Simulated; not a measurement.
# K2Au8Hf4, r2SCAN: a self-consistent calculation at fixed positions

Program: an electronic-structure code (development build), plane waves with its own PAW datasets. The cell is disordered. It was generated, and needn't be a real material.

## Input

Lengths are in Å, energies in eV and positions fractional. Keys for the starting density, mixing and convergence are left out.

```yaml
crystal:
  lattice:
    - [7.598319, -0.471196, -1.715659]
    - [1.793215, 5.919743, -1.321715]
    - [-0.94915, 0.975257, 7.442587]
  atoms:
    - { symbol: K, position: [0.586404, 0.919497, 0.364438] }
    - { symbol: K, position: [0.743279, 0.181269, 0.939439] }
    - { symbol: Au, position: [0.310039, 0.630909, 0.536533] }
    - { symbol: Au, position: [0.170283, 0.416201, 0.217538] }
    - { symbol: Au, position: [0.335087, 0.336731, 0.937016] }
    - { symbol: Au, position: [0.390727, 0.060371, 0.659793] }
    - { symbol: Au, position: [0.97773, 0.983925, 0.59059] }
    - { symbol: Au, position: [0.982843, 0.738895, 0.853903] }
    - { symbol: Au, position: [0.816458, 0.649751, 0.119905] }
    - { symbol: Au, position: [0.66367, 0.612308, 0.748506] }
    - { symbol: Hf, position: [0.048108, 0.40467, 0.572158] }
    - { symbol: Hf, position: [0.356903, 0.791394, 0.922197] }
    - { symbol: Hf, position: [0.127602, 0.999139, 0.292128] }
    - { symbol: Hf, position: [0.565626, 0.419412, 0.314401] }
kpoints:
  mp_grid: { grid: [3, 3, 3], shift: [0.0, 0.5, 0.5] }
magnetization:
  spin_polarized: false
scf:
  occupations: { method: fermi_dirac }
  lower_state_search: "off"
hamiltonian:
  pseudopotentials: { kind: paw }
  xc: r2scan
basis:
  ecutwfc: 500
```

## Result

- Free energy: -171322.4265 eV per cell, -12237.3162 eV per atom (its zero depends on the PAW datasets)
- Energy extrapolated to zero smearing: -171322.2291 eV per cell
- Valence electrons: 274
- k-points at the start of the run: 14
- Spin: not polarised

Electrons near each atom are the smooth valence density's integral over a sphere (radii in Å: K 1.40, Au 1.40, Hf 1.40). The spheres may overlap, only waves up to 11 Å⁻¹ are summed, and the values aren't ionic charges.

| Atom | Electrons |
|---|---|
| K 1 | 7.99 |
| K 2 | 7.95 |
| Au 3 | 18.02 |
| Au 4 | 17.93 |
| Au 5 | 17.95 |
| Au 6 | 17.97 |
| Au 7 | 17.88 |
| Au 8 | 17.95 |
| Au 9 | 17.86 |
| Au 10 | 17.94 |
| Hf 11 | 23.68 |
| Hf 12 | 23.65 |
| Hf 13 | 23.67 |
| Hf 14 | 23.64 |

Long-wave Fourier components of the smooth valence density, as its integral over the cell times exp(-iG·r), in electrons:

| h k l | d, Å | Re | Im |
|---|---|---|---|
| 1 0 0 | 7.107 | 7.79 | -43.6 |
| 0 0 1 | 7.095 | -12.1 | 10.6 |
| 1 0 -1 | 6.126 | -17.8 | 13.2 |
| 0 1 0 | 6.095 | -26.7 | 21.2 |
| 1 1 0 | 5.298 | 1.65 | -10.9 |
| 1 1 -1 | 4.938 | -14.6 | 26.9 |
| 0 1 -1 | 4.697 | 17.4 | 11.2 |
| 0 1 1 | 4.553 | -30.0 | 30.1 |
| 1 0 1 | 4.356 | -14.3 | 6.05 |
| 1 -1 0 | 4.159 | 24.3 | -15.0 |
| 1 -1 -1 | 3.889 | 7.00 | 4.59 |
| 1 1 1 | 3.780 | -11.0 | -3.75 |
| 2 0 -1 | 3.701 | 14.9 | 27.2 |
| 1 0 -2 | 3.696 | -1.10 | 19.0 |

This state isn't known to be the ground state.
